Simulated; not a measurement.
# Pd3Si4Li4, PBE: a self-consistent calculation at fixed positions

Program: an electronic-structure code (development build), plane waves with its own PAW datasets. The cell is a known structure type with other elements put in, at an estimated volume. It was generated, and needn't be a real material.

## Input

Lengths are in Å, energies in eV and positions fractional. Keys for the starting density, mixing and convergence are left out.

```yaml
crystal:
  lattice:
    - [0.0, 6.14534875, 0.0]
    - [3.99957379, 0.0, 0.0]
    - [1.9997869, 3.07267438, -6.64793211]
  atoms:
    - { symbol: Pd, position: [0.0, 0.0, 0.0] }
    - { symbol: Pd, position: [0.36734, 0.86734, 0.26532] }
    - { symbol: Pd, position: [0.63266, 0.13266, 0.73468] }
    - { symbol: Si, position: [0.68203, 0.5, 0.0] }
    - { symbol: Si, position: [0.31797, 0.5, 0.0] }
    - { symbol: Si, position: [0.21293, 0.21293, 0.57414] }
    - { symbol: Si, position: [0.78707, 0.78707, 0.42586] }
    - { symbol: Li, position: [0.6411, 0.3304, 0.3392] }
    - { symbol: Li, position: [0.0197, 0.3304, 0.3392] }
    - { symbol: Li, position: [0.3589, 0.6696, 0.6608] }
    - { symbol: Li, position: [0.9803, 0.6696, 0.6608] }
kpoints:
  mp_grid: { grid: [3, 5, 3], shift: [0.0, 0.5, 0.0] }
magnetization:
  spin_polarized: false
scf:
  occupations: { method: fermi_dirac }
hamiltonian:
  pseudopotentials: { kind: paw }
  xc: pbe
basis:
  ecutwfc: 420
```

## Result

- Free energy: -24280.4219 eV per cell, -2207.3111 eV per atom (its zero depends on the PAW datasets)
- Energy extrapolated to zero smearing: -24280.3499 eV per cell
- Valence electrons: 82
- k-points at the start of the run: 16
- Spin: not polarised

Electrons near each atom are the smooth valence density's integral over a sphere (radii in Å: Pd 1.40, Si 1.40, Li 1.40). The spheres may overlap, only waves up to 11 Å⁻¹ are summed, and the values aren't ionic charges.

| Atom | Electrons |
|---|---|
| Pd 1 | 17.07 |
| Pd 2 | 17.09 |
| Pd 3 | 17.09 |
| Si 4 | 3.27 |
| Si 5 | 3.27 |
| Si 6 | 3.15 |
| Si 7 | 3.15 |
| Li 8 | 3.28 |
| Li 9 | 3.28 |
| Li 10 | 3.28 |
| Li 11 | 3.28 |

Long-wave Fourier components of the smooth valence density, as its integral over the cell times exp(-iG·r), in electrons:

| h k l | d, Å | Re | Im |
|---|---|---|---|
| 0 0 1 | 6.648 | 8.19 | 0.00 |
| 1 0 1 | 5.578 | -4.62 | 0.00 |
| 1 0 0 | 5.578 | -4.62 | 0.00 |
| 0 1 0 | 3.830 | 25.1 | 0.00 |
| 0 1 1 | 3.830 | 25.1 | 0.00 |
| 1 0 2 | 3.595 | 27.8 | 0.00 |
| 1 0 -1 | 3.595 | 27.8 | 0.00 |
| 1 1 1 | 3.352 | -11.7 | 0.00 |
| 1 -1 0 | 3.352 | -11.7 | 0.00 |
| 0 0 2 | 3.324 | -11.1 | 0.00 |
| 2 0 1 | 3.073 | 30.8 | 0.00 |
| 1 1 0 | 2.993 | 14.4 | 0.00 |
| 1 1 2 | 2.993 | 14.4 | 0.00 |
| 1 -1 -1 | 2.993 | 14.4 | 0.00 |

This state isn't known to be the ground state.
